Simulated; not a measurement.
# Ga2Pt2Rh2, r2SCAN: a self-consistent calculation at fixed positions

Program: an electronic-structure code (development build), plane waves with its own PAW datasets. The cell is a known structure type with other elements put in, then strained and with its atoms displaced. It was generated, and needn't be a real material.

## Input

Lengths are in Å, energies in eV and positions fractional. Keys for the starting density, mixing and convergence are left out.

```yaml
crystal:
  lattice:
    - [4.17433, 0.06969, -0.111463]
    - [-2.026812, 3.578357, 0.024268]
    - [-0.143604, -0.046807, 5.671197]
  atoms:
    - { symbol: Ga, position: [0.342461, 0.731726, 0.759997] }
    - { symbol: Ga, position: [0.642443, 0.378294, 0.249818] }
    - { symbol: Pt, position: [0.356246, 0.706884, 0.247584] }
    - { symbol: Pt, position: [0.664065, 0.366699, 0.701355] }
    - { symbol: Rh, position: [0.969703, 0.930519, 0.996219] }
    - { symbol: Rh, position: [0.007757, 0.054445, 0.498] }
kpoints:
  mp_grid: { grid: [5, 5, 3], shift: [0.5, 0.5, 0.5] }
magnetization:
  spin_polarized: false
scf:
  occupations: { method: fermi_dirac }
  lower_state_search: "off"
hamiltonian:
  pseudopotentials: { kind: paw }
  xc: r2scan
basis:
  ecutwfc: 500
```

## Result

- Free energy: -45486.2101 eV per cell, -7581.0350 eV per atom (its zero depends on the PAW datasets)
- Energy extrapolated to zero smearing: -45486.1372 eV per cell
- Valence electrons: 96
- k-points at the start of the run: 38
- Spin: not polarised

Electrons near each atom are the smooth valence density's integral over a sphere (radii in Å: Ga 1.40, Pt 1.40, Rh 1.40). The spheres may overlap, only waves up to 11 Å⁻¹ are summed, and the values aren't ionic charges.

| Atom | Electrons |
|---|---|
| Ga 1 | 12.62 |
| Ga 2 | 12.82 |
| Pt 3 | 17.41 |
| Pt 4 | 17.39 |
| Rh 5 | 16.43 |
| Rh 6 | 16.40 |

Long-wave Fourier components of the smooth valence density, as its integral over the cell times exp(-iG·r), in electrons:

| h k l | d, Å | Re | Im |
|---|---|---|---|
| 0 0 1 | 5.665 | -3.69 | -0.57 |
| 1 0 0 | 3.663 | -1.68 | 2.12 |
| 0 1 0 | 3.611 | 2.53 | 6.88 |
| 1 -1 0 | 3.560 | 3.94 | -4.84 |
| 1 0 -1 | 3.153 | 4.37 | -3.22 |
| 0 1 -1 | 3.067 | -1.25 | 9.96 |
| 1 -1 -1 | 3.065 | -3.61 | 0.53 |
| 0 1 1 | 3.024 | 4.53 | 13.0 |
| 1 0 1 | 3.004 | -1.77 | 1.40 |
| 1 -1 1 | 2.966 | 4.42 | -4.78 |
| 0 0 2 | 2.832 | -15.9 | -4.40 |
| 1 0 -2 | 2.301 | 29.0 | -0.38 |
| 1 -1 -2 | 2.257 | 32.8 | 1.62 |
| 0 1 -2 | 2.246 | 31.2 | -7.71 |

This state isn't known to be the ground state.
